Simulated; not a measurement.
# As2Al2N9Cs2, a composed functional: a self-consistent calculation at fixed positions

Program: an electronic-structure code (development build), plane waves with its own PAW datasets. The cell is a known structure type with other elements put in, at an estimated volume. It was generated, and needn't be a real material.

## Input

Lengths are in Å, energies in eV and positions fractional. Keys for the starting density, mixing and convergence are left out.

```yaml
crystal:
  lattice:
    - [7.401406, 0.0, 0.0]
    - [-0.760124, 8.360489, 0.0]
    - [-1.612167, -1.677674, 4.586717]
  atoms:
    - { symbol: As, position: [0.8555, 0.2769, 0.1248] }
    - { symbol: As, position: [0.1445, 0.7231, 0.8752] }
    - { symbol: Al, position: [0.7241, 0.4694, 0.6738] }
    - { symbol: Al, position: [0.2759, 0.5306, 0.3262] }
    - { symbol: "N", position: [0.79, 0.2812, 0.436] }
    - { symbol: "N", position: [0.21, 0.7188, 0.564] }
    - { symbol: "N", position: [0.772, 0.1098, 0.878] }
    - { symbol: "N", position: [0.228, 0.8902, 0.122] }
    - { symbol: "N", position: [0.762, 0.432, 0.041] }
    - { symbol: "N", position: [0.238, 0.568, 0.959] }
    - { symbol: "N", position: [0.913, 0.6721, 0.792] }
    - { symbol: "N", position: [0.087, 0.3279, 0.208] }
    - { symbol: "N", position: [0.5, 0.5, 0.5] }
    - { symbol: Cs, position: [0.7033, 0.8477, 0.2835] }
    - { symbol: Cs, position: [0.2967, 0.1523, 0.7165] }
kpoints:
  mp_grid: { grid: [3, 3, 4], shift: [0.0, 0.0, 0.0] }
magnetization:
  spin_polarized: false
scf:
  occupations: { method: fermi_dirac }
  lower_state_search: "off"
hamiltonian:
  pseudopotentials: { kind: paw }
  xc: { exchange: r2scan, correlation: pbesol }
basis:
  ecutwfc: 500
```

## Result

- Free energy: -25673.6187 eV per cell, -1711.5746 eV per atom (its zero depends on the PAW datasets)
- Energy extrapolated to zero smearing: -25673.3525 eV per cell
- Valence electrons: 99
- k-points at the start of the run: 19
- Spin: not polarised

Electrons near each atom are the smooth valence density's integral over a sphere (radii in Å: As 1.40, Al 1.40, N 1.02, Cs 1.40). The spheres may overlap, only waves up to 11 Å⁻¹ are summed, and the values aren't ionic charges.

| Atom | Electrons |
|---|---|
| As 1 | 17.59 |
| As 2 | 17.59 |
| Al 3 | 3.59 |
| Al 4 | 3.59 |
| N 5 | 4.80 |
| N 6 | 4.80 |
| N 7 | 5.17 |
| N 8 | 5.17 |
| N 9 | 5.01 |
| N 10 | 5.01 |
| N 11 | 5.08 |
| N 12 | 5.08 |
| N 13 | 4.92 |
| Cs 14 | 6.69 |
| Cs 15 | 6.69 |

Long-wave Fourier components of the smooth valence density, as its integral over the cell times exp(-iG·r), in electrons:

| h k l | d, Å | Re | Im |
|---|---|---|---|
| 0 1 0 | 7.852 | -13.0 | 0.00 |
| 1 0 0 | 6.883 | 19.5 | 0.00 |
| 1 -1 0 | 5.789 | -28.3 | 0.00 |
| 0 1 -1 | 4.731 | 14.7 | 0.00 |
| 1 1 0 | 4.724 | 21.1 | 0.00 |
| 1 0 -1 | 4.664 | 1.00 | 0.00 |
| 0 0 1 | 4.587 | 18.1 | 0.00 |
| 1 1 -1 | 4.445 | 26.0 | 0.00 |
| 0 2 0 | 3.926 | -23.5 | 0.00 |
| 1 -2 0 | 3.752 | -9.71 | 0.00 |
| 1 -1 -1 | 3.681 | -34.6 | 0.00 |
| 0 2 -1 | 3.670 | -33.9 | 0.00 |
| 1 -1 1 | 3.514 | -1.77 | 0.00 |
| 0 1 1 | 3.475 | -16.3 | 0.00 |

This state isn't known to be the ground state.
